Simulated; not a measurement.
# Se2Na4, PBEsol: a self-consistent calculation at fixed positions

Program: an electronic-structure code (development build), plane waves with its own PAW datasets. The cell is strained, with displaced atoms. It was generated, and needn't be a real material.

## Input

Lengths are in Å, energies in eV and positions fractional. Keys for the starting density, mixing and convergence are left out.

```yaml
crystal:
  lattice:
    - [-3.548876, 0.035609, 3.432429]
    - [3.476247, 0.003863, 3.3598]
    - [-0.031746, 6.920106, 0.039472]
  atoms:
    - { symbol: Se, position: [0.96454, 0.933138, 0.96206] }
    - { symbol: Se, position: [0.530191, 0.479296, 0.45814] }
    - { symbol: Na, position: [0.911781, 0.470687, 0.190793] }
    - { symbol: Na, position: [0.474186, 0.914404, 0.727187] }
    - { symbol: Na, position: [0.060604, 0.569839, 0.793431] }
    - { symbol: Na, position: [0.502733, 0.974705, 0.268327] }
kpoints:
  mp_grid: { grid: [4, 4, 3], shift: [0.0, 0.5, 0.5] }
magnetization:
  spin_polarized: false
scf:
  occupations: { method: methfessel_paxton, width: 0.0104 }
  lower_state_search: "off"
hamiltonian:
  pseudopotentials: { kind: paw }
  xc: pbesol
basis:
  ecutwfc: 420
```

## Result

- Free energy: -16756.1114 eV per cell, -2792.6852 eV per atom (its zero depends on the PAW datasets)
- Energy extrapolated to zero smearing: -16756.1114 eV per cell
- Valence electrons: 68
- k-points at the start of the run: 24
- Spin: not polarised

Electrons near each atom are the smooth valence density's integral over a sphere (radii in Å: Se 1.40, Na 1.40). The spheres may overlap, only waves up to 11 Å⁻¹ are summed, and the values aren't ionic charges.

| Atom | Electrons |
|---|---|
| Se 1 | 15.13 |
| Se 2 | 15.02 |
| Na 3 | 8.37 |
| Na 4 | 8.27 |
| Na 5 | 8.61 |
| Na 6 | 8.30 |

Long-wave Fourier components of the smooth valence density, as its integral over the cell times exp(-iG·r), in electrons:

| h k l | d, Å | Re | Im |
|---|---|---|---|
| 0 0 1 | 6.920 | 3.12 | -0.16 |
| 1 0 0 | 4.934 | -1.68 | 5.83 |
| 0 1 0 | 4.832 | -1.40 | 10.9 |
| 1 0 1 | 4.045 | 38.0 | 8.42 |
| 1 0 -1 | 3.990 | 22.9 | -5.89 |
| 0 1 1 | 3.965 | 9.12 | 11.9 |
| 0 1 -1 | 3.958 | 26.0 | 0.92 |
| 1 -1 0 | 3.512 | -3.78 | -5.31 |
| 0 0 2 | 3.460 | -3.71 | 10.0 |
| 1 1 0 | 3.395 | -0.86 | 1.31 |
| 1 -1 1 | 3.143 | -5.60 | -0.68 |
| 1 -1 -1 | 3.120 | 1.53 | 0.08 |
| 1 1 1 | 3.062 | -10.9 | 8.49 |
| 1 1 -1 | 3.035 | 3.74 | 6.51 |

This state isn't known to be the ground state.
